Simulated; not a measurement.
# Sn2In2Ba, PBE: a self-consistent calculation at fixed positions

Program: an electronic-structure code (development build), plane waves with its own PAW datasets. The cell is a known structure type with other elements put in, then strained and with its atoms displaced. It was generated, and needn't be a real material.

## Input

Lengths are in Å, energies in eV and positions fractional. Keys for the starting density, mixing and convergence are left out.

```yaml
crystal:
  lattice:
    - [0.040953, 5.074579, -0.030056]
    - [4.868788, 0.040953, -0.075202]
    - [2.546823, 2.594518, -5.979012]
  atoms:
    - { symbol: Sn, position: [0.401686, 0.38729, 0.225783] }
    - { symbol: Sn, position: [0.619055, 0.604063, 0.782607] }
    - { symbol: In, position: [0.744784, 0.255478, 0.499593] }
    - { symbol: In, position: [0.260251, 0.746837, 0.489258] }
    - { symbol: Ba, position: [0.001577, 0.996537, 0.998167] }
kpoints:
  mp_grid: { grid: [4, 4, 3], shift: [0.0, 0.0, 0.0] }
magnetization:
  spin_polarized: false
scf:
  occupations: { method: fermi_dirac }
  lower_state_search: "off"
hamiltonian:
  pseudopotentials: { kind: paw }
  xc: pbe
basis:
  ecutwfc: 420
```

## Result

- Free energy: -29194.8271 eV per cell, -5838.9654 eV per atom (its zero depends on the PAW datasets)
- Energy extrapolated to zero smearing: -29194.7780 eV per cell
- Valence electrons: 64
- k-points at the start of the run: 26
- Spin: not polarised

Electrons near each atom are the smooth valence density's integral over a sphere (radii in Å: Sn 1.40, In 1.40, Ba 1.40). The spheres may overlap, only waves up to 11 Å⁻¹ are summed, and the values aren't ionic charges.

| Atom | Electrons |
|---|---|
| Sn 1 | 12.40 |
| Sn 2 | 12.37 |
| In 3 | 11.47 |
| In 4 | 11.48 |
| Ba 5 | 7.37 |

Long-wave Fourier components of the smooth valence density, as its integral over the cell times exp(-iG·r), in electrons:

| h k l | d, Å | Re | Im |
|---|---|---|---|
| 0 0 1 | 5.924 | -10.6 | -0.80 |
| 1 0 1 | 4.684 | -10.1 | 1.53 |
| 1 0 0 | 4.644 | -11.8 | 1.06 |
| 0 1 1 | 4.551 | -9.23 | 0.21 |
| 0 1 0 | 4.454 | -11.3 | -0.32 |
| 1 1 1 | 3.541 | 5.71 | -1.30 |
| 1 -1 0 | 3.484 | 5.57 | -1.68 |
| 1 0 2 | 3.134 | 12.4 | -0.95 |
| 0 1 2 | 3.114 | 10.8 | -0.15 |
| 1 0 -1 | 3.099 | 12.9 | -0.45 |
| 1 1 2 | 3.081 | 21.4 | 0.62 |
| 1 -1 -1 | 3.022 | 21.4 | -0.99 |
| 0 1 -1 | 3.021 | 11.2 | 0.46 |
| 1 1 0 | 2.999 | 21.8 | -0.44 |

This state isn't known to be the ground state.
